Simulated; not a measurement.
# Be2Li2P2, PBE: a self-consistent calculation at fixed positions

Program: an electronic-structure code (development build), plane waves with its own PAW datasets. The cell matches entry 9008325 of the Crystallography Open Database, at 1.034 times its volume per atom.

## Input

Lengths are in Å, energies in eV and positions fractional. Keys for the starting density, mixing and convergence are left out.

```yaml
crystal:
  lattice:
    - [3.65767, 0.0, 0.0]
    - [0.0, 3.65767, 0.0]
    - [0.0, 0.0, 6.099824]
  atoms:
    - { symbol: Be, position: [0.0, 0.0, 0.0] }
    - { symbol: Be, position: [0.5, 0.5, 0.0] }
    - { symbol: Li, position: [0.5, 0.0, 0.659] }
    - { symbol: Li, position: [0.0, 0.5, 0.341] }
    - { symbol: P, position: [0.5, 0.0, 0.219] }
    - { symbol: P, position: [0.0, 0.5, 0.781] }
kpoints:
  mp_grid: { grid: [5, 5, 3], shift: [0.5, 0.5, 0.5] }
magnetization:
  spin_polarized: false
scf:
  occupations: { method: fermi_dirac }
  lower_state_search: "off"
hamiltonian:
  pseudopotentials: { kind: paw }
  xc: pbe
basis:
  ecutwfc: 420
```

## Result

- Free energy: -2109.8391 eV per cell, -351.6399 eV per atom (its zero depends on the PAW datasets)
- Energy extrapolated to zero smearing: -2109.8391 eV per cell
- Valence electrons: 20
- k-points at the start of the run: 12
- Spin: not polarised

Electrons near each atom are the smooth valence density's integral over a sphere (radii in Å: Be 1.31, Li 1.40, P 1.39). The spheres may overlap, only waves up to 11 Å⁻¹ are summed, and the values aren't ionic charges.

| Atom | Electrons |
|---|---|
| Be 1 | 2.11 |
| Be 2 | 2.11 |
| Li 3 | 2.71 |
| Li 4 | 2.71 |
| P 5 | 4.70 |
| P 6 | 4.70 |

Long-wave Fourier components of the smooth valence density, as its integral over the cell times exp(-iG·r), in electrons:

| h k l | d, Å | Re | Im |
|---|---|---|---|
| 0 0 1 | 6.100 | 1.75 | 0.00 |
| 0 1 1 | 3.137 | 0.00 | -0.81 |
| 0 1 -1 | 3.137 | 0.00 | 0.81 |
| 1 0 1 | 3.137 | 0.00 | 0.81 |
| 1 0 -1 | 3.137 | 0.00 | -0.81 |
| 0 0 2 | 3.050 | -3.92 | 0.00 |
| 1 1 0 | 2.586 | -5.16 | 0.00 |
| 1 -1 0 | 2.586 | -5.16 | 0.00 |
| 1 1 1 | 2.381 | 1.89 | 0.00 |
| 1 1 -1 | 2.381 | 1.89 | 0.00 |
| 1 -1 1 | 2.381 | 1.89 | 0.00 |
| 1 -1 -1 | 2.381 | 1.89 | 0.00 |
| 0 1 2 | 2.342 | 0.00 | -3.61 |
| 0 1 -2 | 2.342 | 0.00 | 3.61 |

This state isn't known to be the ground state.
